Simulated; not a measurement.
# KLi, r2SCAN: a self-consistent calculation at fixed positions

Program: an electronic-structure code (development build), plane waves with its own PAW datasets. The system is an isolated atom, molecule or cluster in a periodic box.

## Input

Lengths are in Å, energies in eV and positions fractional. Keys for the starting density, mixing and convergence are left out.

```yaml
crystal:
  lattice:
    - [14.646685, 0.0, 0.0]
    - [0.0, 10.582636, 0.0]
    - [0.0, 0.0, 10.611556]
  atoms:
    - { symbol: K, position: [0.673472, 0.671833, 0.266708] }
    - { symbol: Li, position: [0.452591, 0.640229, 0.112212] }
kpoints:
  mp_grid: { grid: [1, 1, 1], shift: [0.0, 0.0, 0.0] }
magnetization:
  spin_polarized: false
scf:
  occupations: { method: fermi_dirac }
  lower_state_search: "off"
hamiltonian:
  pseudopotentials: { kind: paw }
  xc: r2scan
basis:
  ecutwfc: 500
```

## Result

- Free energy: -1745.7846 eV per cell, -872.8923 eV per atom (its zero depends on the PAW datasets)
- Energy extrapolated to zero smearing: -1745.7812 eV per cell
- Valence electrons: 12
- k-points at the start of the run: 1
- Spin: not polarised

Electrons near each atom are the smooth valence density's integral over a sphere (radii in Å: K 1.40, Li 1.40). The spheres may overlap, only waves up to 11 Å⁻¹ are summed, and the values aren't ionic charges.

| Atom | Electrons |
|---|---|
| K 1 | 7.79 |
| Li 2 | 2.24 |

Long-wave Fourier components of the smooth valence density, as its integral over the cell times exp(-iG·r), in electrons:

| h k l | d, Å | Re | Im |
|---|---|---|---|
| 1 0 0 | 14.647 | -6.98 | 6.70 |
| 0 0 1 | 10.612 | 1.35 | -10.1 |
| 0 1 0 | 10.583 | -5.69 | 9.44 |
| 1 0 1 | 8.593 | 4.88 | 4.36 |
| 1 0 -1 | 8.593 | -8.11 | -6.67 |
| 1 1 0 | 8.578 | -2.19 | -8.25 |
| 1 -1 0 | 8.578 | 9.09 | 2.47 |
| 0 1 1 | 7.493 | 7.27 | 5.58 |
| 0 1 -1 | 7.493 | -8.99 | -3.91 |
| 2 0 0 | 7.323 | -1.95 | -5.14 |
| 1 1 1 | 6.671 | -5.29 | 2.29 |
| 1 1 -1 | 6.671 | 9.12 | -3.29 |
| 1 -1 1 | 6.671 | 1.54 | -6.47 |
| 1 -1 -1 | 6.671 | -1.47 | 9.88 |

This state isn't known to be the ground state.
